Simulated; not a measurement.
# C, a composed functional: a self-consistent calculation at fixed positions

Program: an electronic-structure code (development build), plane waves with its own PAW datasets. The system is an isolated atom, molecule or cluster in a periodic box.

## Input

Lengths are in Å, energies in eV and positions fractional. Keys for the starting density, mixing and convergence are left out.

```yaml
crystal:
  lattice:
    - [9.51773, 0.0, 0.0]
    - [0.0, 9.51773, 0.0]
    - [0.0, 0.0, 9.51773]
  atoms:
    - { symbol: C, position: [0.5, 0.5, 0.5], spin: 2.0 }
kpoints:
  mp_grid: { grid: [1, 1, 1], shift: [0.0, 0.0, 0.0] }
magnetization:
  spin_polarized: true
scf:
  occupations: { method: gaussian, width: 0.1691 }
hamiltonian:
  pseudopotentials: { kind: paw }
  xc: { exchange: pbe, correlation: vwn5 }
basis:
  ecutwfc: 420
```

## Result

- Free energy: -248.9150 eV per cell, -248.9150 eV per atom (its zero depends on the PAW datasets)
- Energy extrapolated to zero smearing: -248.9122 eV per cell
- Valence electrons: 4
- k-points at the start of the run: 1 (the crystal's symmetry wasn't imposed)
- Spin: collinear
- Total spin moment of the cell: about 2.0 μB

Electrons near each atom are the smooth valence density's integral over a sphere (radii in Å: C 1.06). The spheres may overlap, only waves up to 11 Å⁻¹ are summed, and the values aren't ionic charges. The spin moments are the program's own, from other spheres that don't overlap.

| Atom | Electrons | Spin moment, μB |
|---|---|---|
| C 1 | 2.90 | 2.00 |

Long-wave Fourier components of the smooth valence density, as its integral over the cell times exp(-iG·r), in electrons:

| h k l | d, Å | Re | Im |
|---|---|---|---|
| 0 0 1 | 9.518 | -3.70 | 0.00 |
| 0 1 0 | 9.518 | -3.74 | 0.00 |
| 1 0 0 | 9.518 | -3.74 | 0.00 |
| 0 1 1 | 6.730 | 3.47 | 0.00 |
| 0 1 -1 | 6.730 | 3.47 | 0.00 |
| 1 0 1 | 6.730 | 3.47 | 0.00 |
| 1 0 -1 | 6.730 | 3.47 | 0.00 |
| 1 1 0 | 6.730 | 3.43 | 0.00 |
| 1 -1 0 | 6.730 | 3.59 | 0.00 |
| 1 1 1 | 5.495 | -3.19 | 0.00 |
| 1 1 -1 | 5.495 | -3.19 | 0.00 |
| 1 -1 1 | 5.495 | -3.33 | 0.00 |
| 1 -1 -1 | 5.495 | -3.33 | 0.00 |
| 0 0 2 | 4.759 | 2.97 | 0.00 |

This state isn't known to be the ground state.
